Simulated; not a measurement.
# Ge2Tb2Ti2, PBE: a self-consistent calculation at fixed positions

Program: an electronic-structure code (development build), plane waves with its own PAW datasets. The cell matches entry 1522161 of the Crystallography Open Database, at 1.035 times its volume per atom.

## Input

Lengths are in Å, energies in eV and positions fractional. Keys for the starting density, mixing and convergence are left out.

```yaml
crystal:
  lattice:
    - [4.105938, 0.0, 0.0]
    - [0.0, 4.105938, 0.0]
    - [0.0, 0.0, 7.76173]
  atoms:
    - { symbol: Ge, position: [0.25, 0.25, 0.2427] }
    - { symbol: Ge, position: [0.75, 0.75, 0.7573] }
    - { symbol: Tb, position: [0.25, 0.25, 0.6526] }
    - { symbol: Tb, position: [0.75, 0.75, 0.3474] }
    - { symbol: Ti, position: [0.75, 0.25, 0.0] }
    - { symbol: Ti, position: [0.25, 0.75, 0.0] }
kpoints:
  mp_grid: { grid: [5, 5, 3], shift: [0.5, 0.5, 0.5] }
magnetization:
  spin_polarized: false
scf:
  occupations: { method: fermi_dirac }
  lower_state_search: "off"
hamiltonian:
  pseudopotentials: { kind: paw }
  xc: pbe
basis:
  ecutwfc: 420
```

## Result

- Free energy: -33470.5496 eV per cell, -5578.4249 eV per atom (its zero depends on the PAW datasets)
- Energy extrapolated to zero smearing: -33469.6753 eV per cell
- Valence electrons: 90
- k-points at the start of the run: 12
- Spin: not polarised

Electrons near each atom are the smooth valence density's integral over a sphere (radii in Å: Ge 1.40, Tb 1.40, Ti 1.40). The spheres may overlap, only waves up to 11 Å⁻¹ are summed, and the values aren't ionic charges.

| Atom | Electrons |
|---|---|
| Ge 1 | 13.12 |
| Ge 2 | 13.12 |
| Tb 3 | 16.86 |
| Tb 4 | 16.86 |
| Ti 5 | 10.81 |
| Ti 6 | 10.81 |

Long-wave Fourier components of the smooth valence density, as its integral over the cell times exp(-iG·r), in electrons:

| h k l | d, Å | Re | Im |
|---|---|---|---|
| 0 0 1 | 7.762 | 3.32 | 0.00 |
| 0 0 2 | 3.881 | -14.2 | 0.00 |
| 0 1 1 | 3.629 | 0.25 | 0.00 |
| 0 1 -1 | 3.629 | -0.25 | 0.00 |
| 1 0 1 | 3.629 | 0.25 | 0.00 |
| 1 0 -1 | 3.629 | -0.25 | 0.00 |
| 1 1 0 | 2.903 | -27.7 | 0.00 |
| 1 -1 0 | 2.903 | 27.7 | 0.00 |
| 0 1 2 | 2.820 | -22.4 | 0.00 |
| 0 1 -2 | 2.820 | 22.4 | 0.00 |
| 1 0 2 | 2.820 | -22.4 | 0.00 |
| 1 0 -2 | 2.820 | 22.4 | 0.00 |
| 1 1 1 | 2.719 | 24.9 | 0.00 |
| 1 1 -1 | 2.719 | 24.9 | 0.00 |

This state isn't known to be the ground state.
